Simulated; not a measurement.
# In2Tl2F4, r2SCAN: a self-consistent calculation at fixed positions

Program: an electronic-structure code (development build), plane waves with its own PAW datasets. The cell is a known structure type with other elements put in, then strained and with its atoms displaced. It was generated, and needn't be a real material.

## Input

Lengths are in Å, energies in eV and positions fractional. Keys for the starting density, mixing and convergence are left out.

```yaml
crystal:
  lattice:
    - [-3.640878, 3.7098, 3.074417]
    - [3.588054, -3.604705, 2.888176]
    - [3.701315, 3.665142, -2.950474]
  atoms:
    - { symbol: In, position: [0.769865, 0.251131, 0.49805] }
    - { symbol: In, position: [0.210214, 0.718641, 0.500668] }
    - { symbol: Tl, position: [0.220312, 0.222528, 0.970743] }
    - { symbol: Tl, position: [0.784975, 0.761289, 0.989788] }
    - { symbol: F, position: [0.661398, 0.158488, 0.84279] }
    - { symbol: F, position: [0.190019, 0.315579, 0.480033] }
    - { symbol: F, position: [0.400128, 0.878515, 0.179295] }
    - { symbol: F, position: [0.843421, 0.646101, 0.527169] }
kpoints:
  mp_grid: { grid: [4, 4, 4], shift: [0.0, 0.0, 0.5] }
magnetization:
  spin_polarized: false
scf:
  occupations: { method: fermi_dirac }
  lower_state_search: "off"
hamiltonian:
  pseudopotentials: { kind: paw }
  xc: r2scan
basis:
  ecutwfc: 500
```

## Result

- Free energy: -37379.5220 eV per cell, -4672.4402 eV per atom (its zero depends on the PAW datasets)
- Energy extrapolated to zero smearing: -37379.4952 eV per cell
- Valence electrons: 80
- k-points at the start of the run: 32
- Spin: not polarised

Electrons near each atom are the smooth valence density's integral over a sphere (radii in Å: In 1.40, Tl 1.40, F 0.96). The spheres may overlap, only waves up to 11 Å⁻¹ are summed, and the values aren't ionic charges.

| Atom | Electrons |
|---|---|
| In 1 | 11.51 |
| In 2 | 11.44 |
| Tl 3 | 11.22 |
| Tl 4 | 11.22 |
| F 5 | 6.66 |
| F 6 | 6.69 |
| F 7 | 6.70 |
| F 8 | 6.77 |

Long-wave Fourier components of the smooth valence density, as its integral over the cell times exp(-iG·r), in electrons:

| h k l | d, Å | Re | Im |
|---|---|---|---|
| 0 0 1 | 5.227 | -7.10 | 2.29 |
| 1 -1 0 | 5.139 | -6.78 | -1.15 |
| 1 0 0 | 4.715 | 4.97 | 1.17 |
| 1 0 -1 | 4.654 | -1.46 | -0.68 |
| 0 1 0 | 4.574 | 1.98 | -1.84 |
| 0 1 -1 | 4.558 | 6.60 | 1.48 |
| 1 -1 1 | 3.685 | 24.0 | 2.27 |
| 1 -1 -1 | 3.644 | 19.5 | -2.22 |
| 1 1 -1 | 2.980 | -6.40 | -2.96 |
| 1 0 1 | 2.923 | -15.9 | 3.84 |
| 2 -1 0 | 2.912 | 17.5 | -6.03 |
| 2 -1 -1 | 2.888 | -5.58 | 3.20 |
| 1 0 -2 | 2.880 | 16.5 | -0.85 |
| 0 1 1 | 2.879 | 18.3 | -1.02 |

This state isn't known to be the ground state.
